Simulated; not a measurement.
# Er2Cs2Se6Mn2, r2SCAN: a self-consistent calculation at fixed positions

Program: an electronic-structure code (development build), plane waves with its own PAW datasets. The cell is a known structure type with other elements put in, at an estimated volume. It was generated, and needn't be a real material.

## Input

Lengths are in Å, energies in eV and positions fractional. Keys for the starting density, mixing and convergence are left out.

```yaml
crystal:
  lattice:
    - [4.20106366, 0.0, 0.0]
    - [2.10053183, -7.89070685, 0.0]
    - [0.0, 0.0, -11.1220257]
  atoms:
    - { symbol: Er, position: [0.0, 0.0, 0.0] }
    - { symbol: Er, position: [0.0, 0.0, 0.5] }
    - { symbol: Cs, position: [0.74053, 0.51894, 0.75] }
    - { symbol: Cs, position: [0.25947, 0.48106, 0.25] }
    - { symbol: Se, position: [0.37981, 0.24038, 0.93795] }
    - { symbol: Se, position: [0.62019, 0.75962, 0.43795] }
    - { symbol: Se, position: [0.62019, 0.75962, 0.06205] }
    - { symbol: Se, position: [0.37981, 0.24038, 0.56205] }
    - { symbol: Se, position: [0.05473, 0.89054, 0.75] }
    - { symbol: Se, position: [0.94527, 0.10946, 0.25] }
    - { symbol: Mn, position: [0.45985, 0.0803, 0.75] }
    - { symbol: Mn, position: [0.54015, 0.9197, 0.25] }
kpoints:
  mp_grid: { grid: [5, 3, 2], shift: [0.0, 0.5, 0.0] }
magnetization:
  spin_polarized: false
scf:
  occupations: { method: fermi_dirac }
  lower_state_search: standard
hamiltonian:
  pseudopotentials: { kind: paw }
  xc: r2scan
basis:
  ecutwfc: 500
```

## Result

- Free energy: -76255.2597 eV per cell, -6354.6050 eV per atom (its zero depends on the PAW datasets)
- Energy extrapolated to zero smearing: -76254.8173 eV per cell
- Valence electrons: 188
- k-points at the start of the run: 16
- Spin: not polarised

Electrons near each atom are the smooth valence density's integral over a sphere (radii in Å: Er 1.40, Cs 1.40, Se 1.40, Mn 1.40). The spheres may overlap, only waves up to 11 Å⁻¹ are summed, and the values aren't ionic charges.

| Atom | Electrons |
|---|---|
| Er 1 | 19.88 |
| Er 2 | 19.88 |
| Cs 3 | 6.70 |
| Cs 4 | 6.70 |
| Se 5 | 15.09 |
| Se 6 | 15.09 |
| Se 7 | 15.09 |
| Se 8 | 15.09 |
| Se 9 | 15.08 |
| Se 10 | 15.08 |
| Mn 11 | 14.30 |
| Mn 12 | 14.30 |

Long-wave Fourier components of the smooth valence density, as its integral over the cell times exp(-iG·r), in electrons:

| h k l | d, Å | Re | Im |
|---|---|---|---|
| 0 1 0 | 7.891 | 77.4 | 0.00 |
| 0 1 1 | 6.436 | 15.3 | 0.00 |
| 0 1 -1 | 6.436 | -15.3 | 0.00 |
| 0 0 2 | 5.561 | 11.1 | 0.00 |
| 0 1 2 | 4.546 | 5.83 | 0.00 |
| 0 1 -2 | 4.546 | 5.83 | 0.00 |
| 1 0 0 | 4.060 | -3.18 | 0.00 |
| 1 1 0 | 4.060 | -3.18 | 0.00 |
| 0 2 0 | 3.945 | 9.61 | 0.00 |
| 1 0 1 | 3.814 | 18.5 | 0.00 |
| 1 0 -1 | 3.814 | -18.5 | 0.00 |
| 1 1 1 | 3.814 | -18.5 | 0.00 |
| 1 1 -1 | 3.814 | 18.5 | 0.00 |
| 0 2 1 | 3.718 | -0.41 | 0.00 |

This state isn't known to be the ground state.
